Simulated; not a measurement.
# RhAs, ωPBEh: a self-consistent calculation at fixed positions

Program: an electronic-structure code (development build), plane waves with its own PAW datasets. The cell is a known structure type with other elements put in, at an estimated volume. It was generated, and needn't be a real material.

## Input

Lengths are in Å, energies in eV and positions fractional. Keys for the starting density, mixing and convergence are left out.

```yaml
crystal:
  lattice:
    - [0.0, 2.556183, 2.556183]
    - [2.556183, 0.0, 2.556183]
    - [2.556183, 2.556183, 0.0]
  atoms:
    - { symbol: Rh, position: [0.0, 0.0, 0.0] }
    - { symbol: As, position: [0.5, 0.5, 0.5] }
kpoints:
  mp_grid: { grid: [4, 4, 4], shift: [0, 0, 0] }
magnetization:
  spin_polarized: false
scf:
  occupations: { method: gaussian, width: 0.0149 }
hamiltonian:
  pseudopotentials: { kind: paw }
  xc: wpbeh
basis:
  ecutwfc: 420
```

## Result

The hybrid ran on the mesh above. Its free energy and density were then corrected to a 6×6×6 mesh, by adding the change that a PBE run showed between the two meshes.

- Free energy: -11259.8126 eV per cell, -5629.9063 eV per atom (its zero depends on the PAW datasets)
- Valence electrons: 32
- k-points at the start of the run: 8
- Spin: not polarised

Electrons near each atom are the smooth valence density's integral over a sphere (radii in Å: Rh 1.40, As 1.40). The spheres may overlap, only waves up to 11 Å⁻¹ are summed, and the values aren't ionic charges.

| Atom | Electrons |
|---|---|
| Rh 1 | 16.41 |
| As 2 | 14.18 |

Long-wave Fourier components of the smooth valence density, as the integral over the cell of the density times exp(-iG·r), in electrons:

| h k l | d, Å | Re | Im |
|---|---|---|---|
| 0 0 1 | 2.952 | 0.72 | 0.00 |
| 0 1 0 | 2.952 | 0.72 | 0.00 |
| 1 0 0 | 2.952 | 0.72 | 0.00 |
| 1 1 1 | 2.952 | 0.72 | 0.00 |
| 0 1 1 | 2.556 | 18.1 | 0.00 |
| 1 0 1 | 2.556 | 18.1 | 0.00 |
| 1 1 0 | 2.556 | 18.1 | 0.00 |
| 0 1 -1 | 1.808 | 12.1 | 0.00 |
| 1 0 -1 | 1.808 | 12.1 | 0.00 |
| 1 1 2 | 1.808 | 12.1 | 0.00 |
| 1 2 1 | 1.808 | 12.1 | 0.00 |
| 1 -1 0 | 1.808 | 12.1 | 0.00 |
| 2 1 1 | 1.808 | 12.1 | 0.00 |
| 0 1 2 | 1.541 | -1.27 | 0.00 |

A later search on this cell and these settings reached a lower state, so the state above isn't the ground state.
